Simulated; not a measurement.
# Ti4Zr6Ga6, r2SCAN: a self-consistent calculation at fixed positions

Program: an electronic-structure code (development build), plane waves with its own PAW datasets. The cell is strained, with displaced atoms. It was generated, and needn't be a real material.

## Input

Lengths are in Å, energies in eV and positions fractional. Keys for the starting density, mixing and convergence are left out.

```yaml
crystal:
  lattice:
    - [8.208799, 0.0235, 0.010844]
    - [-4.084048, 7.004707, 0.00072]
    - [0.007542, 0.004933, 5.669911]
  atoms:
    - { symbol: Ti, position: [0.343348, 0.6832, 0.012894] }
    - { symbol: Ti, position: [0.67887, 0.330681, 0.50876] }
    - { symbol: Ti, position: [0.662229, 0.328182, 0.971774] }
    - { symbol: Ti, position: [0.340451, 0.678209, 0.504563] }
    - { symbol: Zr, position: [0.249164, 0.991219, 0.232584] }
    - { symbol: Zr, position: [0.221969, 0.23531, 0.758621] }
    - { symbol: Zr, position: [0.000837, 0.238011, 0.257508] }
    - { symbol: Zr, position: [0.764112, 0.009765, 0.725491] }
    - { symbol: Zr, position: [0.76877, 0.756813, 0.283114] }
    - { symbol: Zr, position: [0.022609, 0.772543, 0.762399] }
    - { symbol: Ga, position: [0.60414, 0.005142, 0.257956] }
    - { symbol: Ga, position: [0.60141, 0.603925, 0.773152] }
    - { symbol: Ga, position: [0.998567, 0.599799, 0.252385] }
    - { symbol: Ga, position: [0.377394, 0.984788, 0.754709] }
    - { symbol: Ga, position: [0.40254, 0.398938, 0.245285] }
    - { symbol: Ga, position: [0.986192, 0.377861, 0.755437] }
kpoints:
  mp_grid: { grid: [3, 3, 3], shift: [0.5, 0.5, 0.5] }
magnetization:
  spin_polarized: false
scf:
  occupations: { method: cold, width: 0.0327 }
  lower_state_search: "off"
hamiltonian:
  pseudopotentials: { kind: paw }
  xc: r2scan
basis:
  ecutwfc: 500
```

## Result

- Free energy: -57936.4731 eV per cell, -3621.0296 eV per atom (its zero depends on the PAW datasets)
- Energy extrapolated to zero smearing: -57936.4746 eV per cell
- Valence electrons: 198
- k-points at the start of the run: 14
- Spin: not polarised

Electrons near each atom are the smooth valence density's integral over a sphere (radii in Å: Ti 1.40, Zr 1.40, Ga 1.40). The spheres may overlap, only waves up to 11 Å⁻¹ are summed, and the values aren't ionic charges.

| Atom | Electrons |
|---|---|
| Ti 1 | 10.66 |
| Ti 2 | 10.68 |
| Ti 3 | 10.67 |
| Ti 4 | 10.64 |
| Zr 5 | 9.85 |
| Zr 6 | 9.85 |
| Zr 7 | 9.83 |
| Zr 8 | 9.91 |
| Zr 9 | 9.81 |
| Zr 10 | 9.91 |
| Ga 11 | 12.27 |
| Ga 12 | 12.16 |
| Ga 13 | 12.24 |
| Ga 14 | 12.36 |
| Ga 15 | 12.15 |
| Ga 16 | 12.30 |

Long-wave Fourier components of the smooth valence density, as its integral over the cell times exp(-iG·r), in electrons:

| h k l | d, Å | Re | Im |
|---|---|---|---|
| 1 0 0 | 7.103 | -11.2 | -0.30 |
| 1 -1 0 | 7.068 | -16.0 | 0.09 |
| 0 1 0 | 7.016 | -8.78 | 0.16 |
| 0 0 1 | 5.670 | 0.24 | 1.88 |
| 1 0 1 | 4.438 | -2.68 | -3.43 |
| 1 -1 1 | 4.426 | 1.64 | -3.91 |
| 1 0 -1 | 4.425 | -1.36 | -6.07 |
| 1 -1 -1 | 4.420 | 0.79 | -3.51 |
| 0 1 1 | 4.414 | 1.06 | 0.86 |
| 0 1 -1 | 4.406 | -4.53 | -1.66 |
| 2 -1 0 | 4.104 | -7.28 | -0.03 |
| 1 1 0 | 4.074 | 0.31 | -7.11 |
| 1 -2 0 | 4.054 | -11.2 | 0.65 |
| 2 0 0 | 3.552 | -0.29 | 1.69 |

This state isn't known to be the ground state.
